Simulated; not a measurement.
# Ru3LuBr2, a composed functional: a self-consistent calculation at fixed positions

Program: an electronic-structure code (development build), plane waves with its own PAW datasets. The cell is a known structure type with other elements put in, at an estimated volume. It was generated, and needn't be a real material.

## Input

Lengths are in Å, energies in eV and positions fractional. Keys for the starting density, mixing and convergence are left out.

```yaml
crystal:
  lattice:
    - [3.189789, 5.524873, 0.0]
    - [-3.189789, 5.524873, 0.0]
    - [0.0, 0.0, 3.537563]
  atoms:
    - { symbol: Ru, position: [0.5, 0.5, 0.5], spin: 2.0 }
    - { symbol: Ru, position: [0.5, 0.0, 0.5], spin: 2.0 }
    - { symbol: Ru, position: [0.0, 0.5, 0.5], spin: 2.0 }
    - { symbol: Lu, position: [0.0, 0.0, 0.0] }
    - { symbol: Br, position: [0.3333, 0.3334, 0.0] }
    - { symbol: Br, position: [0.6666, 0.6667, 0.0] }
kpoints:
  mp_grid: { grid: [3, 3, 5], shift: [0, 0, 0] }
magnetization:
  spin_polarized: true
scf:
  occupations: { method: fermi_dirac }
hamiltonian:
  pseudopotentials: { kind: paw }
  xc: { exchange: pbe, correlation: pbe, exx: { coeff: 0.45, omega: 0.2 } }
basis:
  ecutwfc: 420
```

## Result

- Free energy: -37947.2589 eV per cell, -6324.5432 eV per atom (its zero depends on the PAW datasets)
- Energy extrapolated to zero smearing: -37947.2471 eV per cell
- Valence electrons: 87
- k-points at the start of the run: 12
- Spin: collinear
- Total spin moment of the cell: about 4.2 μB

Electrons near each atom are the smooth valence density's integral over a sphere (radii in Å: Ru 1.40, Lu 1.40, Br 1.40). The spheres may overlap, only waves up to 11 Å⁻¹ are summed, and the values aren't ionic charges. The spin moments are the program's own, from other spheres that don't overlap.

| Atom | Electrons | Spin moment, μB |
|---|---|---|
| Ru 1 | 15.05 | 0.67 |
| Ru 2 | 15.03 | 1.90 |
| Ru 3 | 15.03 | 1.90 |
| Lu 4 | 22.47 | -0.23 |
| Br 5 | 6.49 | 0.05 |
| Br 6 | 6.49 | 0.05 |

Long-wave Fourier components of the smooth valence density, as its integral over the cell times exp(-iG·r), in electrons:

| h k l | d, Å | Re | Im |
|---|---|---|---|
| 1 0 0 | 5.525 | 2.81 | 0.00 |
| 0 1 0 | 5.525 | 2.81 | 0.00 |
| 1 1 0 | 5.525 | 2.85 | 0.00 |
| 0 0 1 | 3.538 | -7.86 | 0.00 |
| 1 -1 0 | 3.190 | 13.4 | 0.00 |
| 2 1 0 | 3.190 | 13.5 | 0.00 |
| 1 2 0 | 3.190 | 13.5 | 0.00 |
| 0 1 1 | 2.979 | 23.7 | 0.00 |
| 0 1 -1 | 2.979 | 23.7 | 0.00 |
| 1 0 1 | 2.979 | 23.7 | 0.00 |
| 1 0 -1 | 2.979 | 23.7 | 0.00 |
| 1 1 1 | 2.979 | 23.7 | 0.00 |
| 1 1 -1 | 2.979 | 23.7 | 0.00 |
| 2 0 0 | 2.762 | 40.7 | 0.00 |

This state isn't known to be the ground state.
